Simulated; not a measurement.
# LaPd2Si2, a composed functional: a self-consistent calculation at fixed positions

Program: an electronic-structure code (development build), plane waves with its own PAW datasets. The cell is a known structure type with other elements put in, at an estimated volume. It was generated, and needn't be a real material.

## Input

Lengths are in Å, energies in eV and positions fractional. Keys for the starting density, mixing and convergence are left out.

```yaml
crystal:
  lattice:
    - [0.0, 4.263658, 0.0]
    - [4.263658, 0.0, 0.0]
    - [2.131829, 2.131829, -5.110592]
  atoms:
    - { symbol: La, position: [0.0, 0.0, 0.0], spin: 0.0 }
    - { symbol: Pd, position: [0.75, 0.25, 0.5], spin: 1.0 }
    - { symbol: Pd, position: [0.25, 0.75, 0.5], spin: -1.0 }
    - { symbol: Si, position: [0.383, 0.383, 0.234], spin: 0.0 }
    - { symbol: Si, position: [0.617, 0.617, 0.766], spin: 0.0 }
kpoints:
  mp_grid: { grid: [3, 3, 2], shift: [0, 0, 0] }
magnetization:
  spin_polarized: true
scf:
  occupations: { method: gaussian, width: 0.1007 }
hamiltonian:
  pseudopotentials: { kind: paw }
  xc:
    exchange: pbe
    correlation: pbe
    exx: [{ coeff: 0.208, omega: 1.167 }, { coeff: 0.127 }]
basis:
  ecutwfc: 420
```

## Result

The hybrid ran on the mesh above. Its free energy and density were then corrected to a 5×5×4 mesh, by adding the change that a PBE run showed between the two meshes.

- Free energy: -21479.5253 eV per cell, -4295.9051 eV per atom (its zero depends on the PAW datasets)
- Valence electrons: 55
- k-points at the start of the run: 8
- Spin: collinear
- Total spin moment of the cell: about -0.1 μB

Electrons near each atom are the smooth valence density's integral over a sphere (radii in Å: La 1.40, Pd 1.40, Si 1.40). The spheres may overlap, only waves up to 11 Å⁻¹ are summed, and the values aren't ionic charges. The spin moments are the program's own, from other spheres that don't overlap.

| Atom | Electrons | Spin moment, μB |
|---|---|---|
| La 1 | 8.17 | -0.01 |
| Pd 2 | 17.46 | -0.02 |
| Pd 3 | 17.46 | -0.02 |
| Si 4 | 3.51 | -0.01 |
| Si 5 | 3.51 | -0.01 |

Long-wave Fourier components of the smooth valence density, as its integral over the cell times exp(-iG·r), in electrons:

| h k l | d, Å | Re | Im |
|---|---|---|---|
| 0 0 1 | 5.111 | -22.7 | 0.00 |
| 0 1 0 | 3.935 | 2.97 | 0.00 |
| 0 1 1 | 3.935 | 2.96 | 0.00 |
| 1 0 0 | 3.935 | 2.97 | 0.00 |
| 1 0 1 | 3.935 | 2.96 | 0.00 |
| 1 1 1 | 3.015 | -17.4 | 0.00 |
| 1 -1 0 | 3.015 | -17.4 | 0.00 |
| 0 1 2 | 2.662 | 3.91 | 0.00 |
| 0 1 -1 | 2.662 | 3.92 | 0.00 |
| 1 0 2 | 2.662 | 3.91 | 0.00 |
| 1 0 -1 | 2.662 | 3.92 | 0.00 |
| 1 1 0 | 2.597 | 23.6 | 0.00 |
| 1 1 2 | 2.597 | 23.6 | 0.00 |
| 1 -1 1 | 2.597 | 23.6 | 0.00 |

This state isn't known to be the ground state.
